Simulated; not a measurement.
# Ga4P3, PBE: a self-consistent calculation at fixed positions

Program: an electronic-structure code (development build), plane waves with its own PAW datasets. The cell is a crystal's, with a point defect. It was generated, and needn't be a real material.

## Input

Lengths are in Å, energies in eV and positions fractional. Keys for the starting density, mixing and convergence are left out.

```yaml
crystal:
  lattice:
    - [-2.677982, -0.038775, 2.64503]
    - [2.790361, -5.385958, 2.83496]
    - [2.794459, 5.312506, 2.683957]
  atoms:
    - { symbol: Ga, position: [0.984437, 0.012163, 0.971559] }
    - { symbol: Ga, position: [0.954283, 0.523209, 0.514935] }
    - { symbol: Ga, position: [0.518231, 0.003575, 0.512537] }
    - { symbol: Ga, position: [0.545208, 0.529034, 0.98488] }
    - { symbol: P, position: [0.975472, 0.12961, 0.381999] }
    - { symbol: P, position: [0.033018, 0.558633, 0.891248] }
    - { symbol: P, position: [0.555319, 0.587867, 0.354295] }
kpoints:
  mp_grid: { grid: [5, 3, 3], shift: [0.0, 0.5, 0.5] }
magnetization:
  spin_polarized: false
scf:
  occupations: { method: fermi_dirac }
  lower_state_search: "off"
hamiltonian:
  pseudopotentials: { kind: paw }
  xc: pbe
basis:
  ecutwfc: 420
```

## Result

- Free energy: -17396.5478 eV per cell, -2485.2211 eV per atom (its zero depends on the PAW datasets)
- Energy extrapolated to zero smearing: -17396.5262 eV per cell
- Valence electrons: 67
- k-points at the start of the run: 23
- Spin: not polarised

Electrons near each atom are the smooth valence density's integral over a sphere (radii in Å: Ga 1.40, P 1.39). The spheres may overlap, only waves up to 11 Å⁻¹ are summed, and the values aren't ionic charges.

| Atom | Electrons |
|---|---|
| Ga 1 | 11.63 |
| Ga 2 | 12.51 |
| Ga 3 | 12.01 |
| Ga 4 | 12.78 |
| P 5 | 4.60 |
| P 6 | 5.17 |
| P 7 | 4.96 |

Long-wave Fourier components of the smooth valence density, as its integral over the cell times exp(-iG·r), in electrons:

| h k l | d, Å | Re | Im |
|---|---|---|---|
| 0 1 0 | 6.387 | -4.02 | 3.28 |
| 0 0 1 | 6.271 | -2.53 | 1.83 |
| 0 1 -1 | 5.348 | -1.43 | 2.18 |
| 0 1 1 | 3.925 | -3.04 | 0.96 |
| 1 0 0 | 3.763 | 2.83 | 8.59 |
| 0 2 -1 | 3.270 | 1.46 | -4.48 |
| 1 0 -1 | 3.259 | 1.52 | -3.71 |
| 1 1 0 | 3.245 | 0.34 | -5.91 |
| 1 -1 0 | 3.239 | 1.89 | -0.58 |
| 0 1 -2 | 3.223 | 0.08 | 2.30 |
| 1 0 1 | 3.196 | 2.16 | 1.23 |
| 0 2 0 | 3.194 | 38.6 | -13.1 |
| 0 0 2 | 3.135 | 36.0 | 7.78 |
| 1 1 -1 | 3.108 | 34.5 | 0.99 |

This state isn't known to be the ground state.
